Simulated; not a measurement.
# Ga2Ni4Pr2, PBE +U: a self-consistent calculation at fixed positions

Program: an electronic-structure code (development build), plane waves with its own PAW datasets. The cell is a known structure type with other elements put in, then strained and with its atoms displaced. It was generated, and needn't be a real material.

## Input

Lengths are in Å, energies in eV and positions fractional. Keys for the starting density, mixing and convergence are left out.

```yaml
crystal:
  lattice:
    - [5.07534, -0.05271, -0.093533]
    - [-0.042443, 4.033332, -0.013732]
    - [-0.12779, -0.0233, 6.847025]
  atoms:
    - { symbol: Ga, position: [0.232593, 0.056759, 0.919621] }
    - { symbol: Ga, position: [0.742905, 0.019642, 0.11995] }
    - { symbol: Ni, position: [0.003972, 0.438059, 0.98094] }
    - { symbol: Ni, position: [0.480001, 0.480137, 0.004133] }
    - { symbol: Ni, position: [0.269166, 0.463496, 0.677896] }
    - { symbol: Ni, position: [0.722077, 0.538312, 0.306676] }
    - { symbol: Pr, position: [0.250317, 0.902306, 0.308635] }
    - { symbol: Pr, position: [0.758993, 0.014839, 0.739533] }
kpoints:
  mp_grid: { grid: [4, 5, 3], shift: [0.0, 0.0, 0.0] }
magnetization:
  spin_polarized: true
scf:
  occupations: { method: fermi_dirac }
hamiltonian:
  pseudopotentials: { kind: paw }
  xc: pbe
  hubbard:
    projectors: all-electron-ortho-atomic
    sites:
      - { species: Ni, l: d, u: 1.85, j: 0.58 }
      - { species: Pr, l: f, u: 6.92, j: 0.9 }
basis:
  ecutwfc: 420
```

## Result

- Free energy: -44790.8134 eV per cell, -5598.8517 eV per atom (its zero depends on the PAW datasets)
- Energy extrapolated to zero smearing: -44790.7204 eV per cell
- Valence electrons: 124
- k-points at the start of the run: 31
- Spin: collinear
- Total spin moment of the cell: about 0.0 μB

Electrons near each atom are the smooth valence density's integral over a sphere (radii in Å: Ga 1.40, Ni 1.38, Pr 1.40). The spheres may overlap, only waves up to 11 Å⁻¹ are summed, and the values aren't ionic charges. The spin moments are the program's own, from other spheres that don't overlap.

| Atom | Electrons | Spin moment, μB |
|---|---|---|
| Ga 1 | 13.04 | 0.00 |
| Ga 2 | 12.58 | 0.00 |
| Ni 3 | 18.24 | -0.01 |
| Ni 4 | 18.09 | -0.01 |
| Ni 5 | 17.54 | -0.01 |
| Ni 6 | 17.63 | -0.01 |
| Pr 7 | 10.45 | 0.01 |
| Pr 8 | 10.58 | 0.00 |

Long-wave Fourier components of the smooth valence density, as its integral over the cell times exp(-iG·r), in electrons:

| h k l | d, Å | Re | Im |
|---|---|---|---|
| 0 0 1 | 6.843 | 35.1 | -0.75 |
| 1 0 0 | 5.072 | -3.44 | -2.50 |
| 1 0 -1 | 4.149 | -22.4 | -4.52 |
| 0 1 0 | 4.033 | -24.9 | -8.76 |
| 1 0 1 | 4.004 | 27.3 | 4.33 |
| 0 1 -1 | 3.486 | -15.9 | -11.0 |
| 0 1 1 | 3.463 | 8.07 | -13.7 |
| 0 0 2 | 3.422 | 2.96 | 2.89 |
| 1 -1 0 | 3.189 | 10.7 | 8.05 |
| 1 1 0 | 3.124 | 0.75 | -0.32 |
| 1 -1 -1 | 2.910 | 23.8 | 2.00 |
| 1 0 -2 | 2.887 | 1.34 | -14.0 |
| 1 1 -1 | 2.873 | 21.7 | 3.38 |
| 1 -1 1 | 2.872 | -21.8 | 7.57 |

This state isn't known to be the ground state. An open f shell has many self-consistent states, and a run often ends in a higher one.
